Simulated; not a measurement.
# Ag2O2S2La2, PBE: a self-consistent calculation at fixed positions

Program: an electronic-structure code (development build), plane waves with its own PAW datasets. The cell is strained, with displaced atoms. It was generated, and needn't be a real material.

## Input

Lengths are in Å, energies in eV and positions fractional. Keys for the starting density, mixing and convergence are left out.

```yaml
crystal:
  lattice:
    - [4.098418, 0.003638, -0.005883]
    - [0.003638, 4.021933, 0.032458]
    - [-0.01313, 0.072442, 9.20733]
  atoms:
    - { symbol: Ag, position: [0.755788, 0.265692, 0.512874] }
    - { symbol: Ag, position: [0.264825, 0.738509, 0.484038] }
    - { symbol: O, position: [0.834827, 0.269738, 0.013297] }
    - { symbol: O, position: [0.318606, 0.732113, 0.000728] }
    - { symbol: S, position: [0.255613, 0.243254, 0.718897] }
    - { symbol: S, position: [0.750021, 0.782139, 0.301689] }
    - { symbol: La, position: [0.233749, 0.23424, 0.1521] }
    - { symbol: La, position: [0.760917, 0.730478, 0.865032] }
kpoints:
  mp_grid: { grid: [5, 5, 2], shift: [0.5, 0.0, 0.5] }
magnetization:
  spin_polarized: false
scf:
  occupations: { method: methfessel_paxton, width: 0.0133 }
  lower_state_search: "off"
hamiltonian:
  pseudopotentials: { kind: paw }
  xc: pbe
basis:
  ecutwfc: 420
```

## Result

- Free energy: -30630.3903 eV per cell, -3828.7988 eV per atom (its zero depends on the PAW datasets)
- Energy extrapolated to zero smearing: -30630.3903 eV per cell
- Valence electrons: 84
- k-points at the start of the run: 25
- Spin: not polarised

Electrons near each atom are the smooth valence density's integral over a sphere (radii in Å: Ag 1.40, O 0.95, S 1.32, La 1.40). The spheres may overlap, only waves up to 11 Å⁻¹ are summed, and the values aren't ionic charges.

| Atom | Electrons |
|---|---|
| Ag 1 | 17.99 |
| Ag 2 | 18.01 |
| O 3 | 5.74 |
| O 4 | 5.68 |
| S 5 | 5.24 |
| S 6 | 5.30 |
| La 7 | 8.37 |
| La 8 | 8.29 |

Long-wave Fourier components of the smooth valence density, as its integral over the cell times exp(-iG·r), in electrons:

| h k l | d, Å | Re | Im |
|---|---|---|---|
| 0 0 1 | 9.206 | -15.1 | -1.31 |
| 0 0 2 | 4.603 | 31.3 | 0.93 |
| 1 0 0 | 4.098 | 0.52 | -0.23 |
| 0 1 0 | 4.021 | -2.99 | -0.07 |
| 1 0 -1 | 3.748 | 5.78 | 0.00 |
| 1 0 1 | 3.740 | -2.04 | -0.64 |
| 0 1 1 | 3.707 | 1.31 | -1.37 |
| 0 1 -1 | 3.664 | 0.38 | 1.49 |
| 0 0 3 | 3.069 | -19.4 | -1.47 |
| 1 0 -2 | 3.065 | 5.13 | 1.84 |
| 1 0 2 | 3.057 | -5.93 | 0.33 |
| 0 1 2 | 3.053 | -19.9 | 0.78 |
| 0 1 -2 | 3.005 | 11.9 | 1.72 |
| 1 1 0 | 2.873 | 19.9 | -6.49 |

This state isn't known to be the ground state.
